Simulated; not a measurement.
# P4Cu4Li2Se4Rh2Ni, a composed functional: a self-consistent calculation at fixed positions

Program: an electronic-structure code (development build), plane waves with its own PAW datasets. The cell is a stack of two films. It was generated, and needn't be a real material.

## Input

Lengths are in Å, energies in eV and positions fractional. Keys for the starting density, mixing and convergence are left out.

```yaml
crystal:
  lattice:
    - [3.788306, -0.024641, 0.019317]
    - [1.931853, -5.777931, 0.036987]
    - [0.067727, -0.062626, 13.230424]
  atoms:
    - { symbol: P, position: [0.001688, 0.67915, 0.128194] }
    - { symbol: P, position: [0.848142, 0.965432, 0.380248] }
    - { symbol: P, position: [0.172659, 0.296413, 0.180791] }
    - { symbol: P, position: [0.047422, 0.581349, 0.434286] }
    - { symbol: Cu, position: [0.348791, 0.908428, 0.095397] }
    - { symbol: Cu, position: [0.249243, 0.210457, 0.348242] }
    - { symbol: Cu, position: [0.801311, 0.067778, 0.223831] }
    - { symbol: Cu, position: [0.669982, 0.352002, 0.471892] }
    - { symbol: Li, position: [0.646087, 0.348309, 0.031698] }
    - { symbol: Li, position: [0.521137, 0.618495, 0.281323] }
    - { symbol: Se, position: [0.534232, 0.702817, 0.667234] }
    - { symbol: Se, position: [0.186374, 0.396225, 0.852333] }
    - { symbol: Se, position: [0.925508, 0.938581, 0.888014] }
    - { symbol: Se, position: [0.799638, 0.17962, 0.63548] }
    - { symbol: Rh, position: [0.150926, 0.453023, 0.656351] }
    - { symbol: Rh, position: [0.551872, 0.650489, 0.864327] }
    - { symbol: Ni, position: [0.353752, 0.034844, 0.764392] }
kpoints:
  mp_grid: { grid: [5, 3, 2], shift: [0.0, 0.5, 0.0] }
magnetization:
  spin_polarized: false
scf:
  occupations: { method: fermi_dirac, width: 0.0143 }
  lower_state_search: "off"
hamiltonian:
  pseudopotentials: { kind: paw }
  xc: { exchange: { b88: 0.49, pbe: 0.51 }, correlation: pbesol }
basis:
  ecutwfc: 420
```

## Result

- Free energy: -70602.8293 eV per cell, -4153.1076 eV per atom (its zero depends on the PAW datasets)
- Energy extrapolated to zero smearing: -70602.8271 eV per cell
- Valence electrons: 218
- k-points at the start of the run: 16
- Spin: not polarised

Electrons near each atom are the smooth valence density's integral over a sphere (radii in Å: P 1.39, Cu 1.40, Li 1.40, Se 1.40, Rh 1.40, Ni 1.38). The spheres may overlap, only waves up to 11 Å⁻¹ are summed, and the values aren't ionic charges.

| Atom | Electrons |
|---|---|
| P 1 | 4.55 |
| P 2 | 4.71 |
| P 3 | 4.72 |
| P 4 | 4.51 |
| Cu 5 | 18.55 |
| Cu 6 | 18.88 |
| Cu 7 | 18.92 |
| Cu 8 | 18.72 |
| Li 9 | 2.53 |
| Li 10 | 2.57 |
| Se 11 | 15.24 |
| Se 12 | 15.26 |
| Se 13 | 15.07 |
| Se 14 | 15.16 |
| Rh 15 | 16.47 |
| Rh 16 | 16.44 |
| Ni 17 | 17.77 |

Long-wave Fourier components of the smooth valence density, as its integral over the cell times exp(-iG·r), in electrons:

| h k l | d, Å | Re | Im |
|---|---|---|---|
| 0 0 1 | 13.229 | -4.48 | 28.0 |
| 0 0 2 | 6.615 | -34.8 | 5.92 |
| 0 1 0 | 5.765 | 16.0 | -24.9 |
| 0 1 1 | 5.303 | 8.11 | 12.6 |
| 0 1 -1 | 5.267 | 41.4 | 60.6 |
| 0 0 3 | 4.410 | -8.54 | -2.45 |
| 0 1 2 | 4.366 | -12.0 | -3.85 |
| 0 1 -2 | 4.326 | -34.7 | 12.0 |
| 1 1 0 | 3.613 | 2.51 | -15.0 |
| 1 0 0 | 3.585 | -13.4 | -8.18 |
| 0 1 3 | 3.519 | 0.47 | -13.7 |
| 1 1 1 | 3.496 | 4.93 | -14.3 |
| 0 1 -3 | 3.487 | -3.41 | 0.74 |
| 1 1 -1 | 3.474 | -17.4 | 3.89 |

This state isn't known to be the ground state.
